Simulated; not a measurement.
# ZnWO6Sr2, PBE with spin-orbit coupling: a self-consistent calculation at fixed positions

Program: an electronic-structure code (development build), plane waves with its own PAW datasets. The cell is strained, with displaced atoms. It was generated, and needn't be a real material.

## Input

Lengths are in Å, energies in eV and positions fractional. Keys for the starting density, mixing and convergence are left out.

```yaml
crystal:
  lattice:
    - [0.026778, 3.945541, 3.99764]
    - [4.060804, 0.01365, 4.010768]
    - [4.060105, 3.95797, 0.014349]
  atoms:
    - { symbol: Zn, position: [0.512979, 0.485578, 0.483942] }
    - { symbol: W, position: [0.028747, 0.969126, 0.994723] }
    - { symbol: O, position: [0.717064, 0.30509, 0.264159] }
    - { symbol: O, position: [0.281286, 0.748773, 0.264482] }
    - { symbol: O, position: [0.286477, 0.709639, 0.72882] }
    - { symbol: O, position: [0.719197, 0.284725, 0.733027] }
    - { symbol: O, position: [0.284196, 0.253134, 0.727765] }
    - { symbol: O, position: [0.732042, 0.716275, 0.276995] }
    - { symbol: Sr, position: [0.27596, 0.247534, 0.223207] }
    - { symbol: Sr, position: [0.737337, 0.763325, 0.750269] }
kpoints:
  mp_grid: { grid: [4, 4, 4], shift: [0.5, 0.0, 0.5] }
magnetization:
  noncollinear: true
  spin_orbit: true
scf:
  occupations: { method: fermi_dirac }
hamiltonian:
  pseudopotentials: { kind: paw_fr }
  xc: pbe
basis:
  ecutwfc: 420
```

## Result

- Free energy: -24223.6922 eV per cell, -2422.3692 eV per atom (its zero depends on the PAW datasets)
- Energy extrapolated to zero smearing: -24223.6692 eV per cell
- Valence electrons: 82
- k-points at the start of the run: 32
- Spin: spinor wavefunctions, with every site's spin moment under 0.01 μB

Electrons near each atom are the smooth valence density's integral over a sphere (radii in Å: Zn 1.40, W 1.40, O 0.95, Sr 1.40). The spheres may overlap, only waves up to 11 Å⁻¹ are summed, and the values aren't ionic charges.

| Atom | Electrons |
|---|---|
| Zn 1 | 14.47 |
| W 2 | 12.06 |
| O 3 | 5.76 |
| O 4 | 5.70 |
| O 5 | 5.63 |
| O 6 | 5.65 |
| O 7 | 5.66 |
| O 8 | 5.65 |
| Sr 9 | 8.02 |
| Sr 10 | 8.03 |

Long-wave Fourier components of the smooth valence density, as its integral over the cell times exp(-iG·r), in electrons:

| h k l | d, Å | Re | Im |
|---|---|---|---|
| 1 1 1 | 4.635 | -5.32 | -0.43 |
| 0 1 0 | 4.614 | -4.97 | 1.03 |
| 0 0 1 | 4.613 | -2.55 | -0.60 |
| 1 0 0 | 4.594 | -7.83 | -0.69 |
| 0 1 1 | 4.047 | 17.2 | 3.37 |
| 1 1 0 | 3.997 | 17.1 | -1.00 |
| 1 0 1 | 3.945 | 17.0 | -2.30 |
| 1 2 1 | 2.853 | 15.6 | 0.84 |
| 1 0 -1 | 2.834 | 15.0 | -3.47 |
| 1 1 2 | 2.834 | 15.2 | 4.04 |
| 1 -1 0 | 2.816 | 15.3 | -6.31 |
| 2 1 1 | 2.808 | 15.4 | -0.35 |
| 0 1 -1 | 2.807 | 14.9 | -0.56 |
| 1 2 2 | 2.441 | 1.69 | -0.71 |

This state isn't known to be the ground state.
